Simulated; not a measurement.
# Fe5Y, a composed functional: a self-consistent calculation at fixed positions

Program: an electronic-structure code (development build), plane waves with its own PAW datasets. The cell is strained, with displaced atoms. It was generated, and needn't be a real material.

## Input

Lengths are in Å, energies in eV and positions fractional. Keys for the starting density, mixing and convergence are left out.

```yaml
crystal:
  lattice:
    - [2.423749, 4.236514, 0.079124]
    - [-2.428515, 4.239266, 0.059647]
    - [0.016237, 0.066793, 4.106132]
  atoms:
    - { symbol: Fe, position: [0.550802, 0.42777, 0.484571] }
    - { symbol: Fe, position: [0.484438, 0.02143, 0.549245] }
    - { symbol: Fe, position: [0.993248, 0.482405, 0.458934] }
    - { symbol: "Y", position: [0.029016, 0.009147, 0.963651] }
    - { symbol: Fe, position: [0.275817, 0.428766, 0.959862] }
    - { symbol: Fe, position: [0.693167, 0.627204, 0.032651] }
kpoints:
  mp_grid: { grid: [4, 4, 5], shift: [0.5, 0.5, 0.5] }
magnetization:
  spin_polarized: false
scf:
  occupations: { method: fermi_dirac, width: 0.0162 }
  lower_state_search: "off"
hamiltonian:
  pseudopotentials: { kind: paw }
  xc: { exchange: r2scan, correlation: pbe }
basis:
  ecutwfc: 500
```

## Result

- Free energy: -26279.8712 eV per cell, -4379.9785 eV per atom (its zero depends on the PAW datasets)
- Energy extrapolated to zero smearing: -26279.8652 eV per cell
- Valence electrons: 91
- k-points at the start of the run: 40
- Spin: not polarised

Electrons near each atom are the smooth valence density's integral over a sphere (radii in Å: Fe 1.40, Y 1.40). The spheres may overlap, only waves up to 11 Å⁻¹ are summed, and the values aren't ionic charges.

| Atom | Electrons |
|---|---|
| Fe 1 | 16.17 |
| Fe 2 | 15.96 |
| Fe 3 | 16.22 |
| Y 4 | 9.11 |
| Fe 5 | 16.11 |
| Fe 6 | 16.09 |

Long-wave Fourier components of the smooth valence density, as its integral over the cell times exp(-iG·r), in electrons:

| h k l | d, Å | Re | Im |
|---|---|---|---|
| 1 1 0 | 4.236 | -15.7 | -0.74 |
| 0 1 0 | 4.213 | -26.2 | -5.77 |
| 1 0 0 | 4.208 | -12.3 | 1.46 |
| 0 0 1 | 4.104 | -5.82 | 1.62 |
| 1 1 1 | 2.997 | 2.57 | -1.30 |
| 1 0 1 | 2.973 | 15.9 | -8.14 |
| 0 1 1 | 2.954 | 0.30 | 18.1 |
| 0 1 -1 | 2.926 | -4.97 | 3.02 |
| 1 0 -1 | 2.905 | 3.71 | -0.49 |
| 1 1 -1 | 2.901 | 12.3 | -0.56 |
| 1 2 0 | 2.442 | 11.3 | -6.49 |
| 2 1 0 | 2.439 | 13.9 | -0.80 |
| 1 -1 0 | 2.426 | 6.13 | -4.91 |
| 2 1 1 | 2.127 | 28.1 | 5.45 |

This state isn't known to be the ground state.
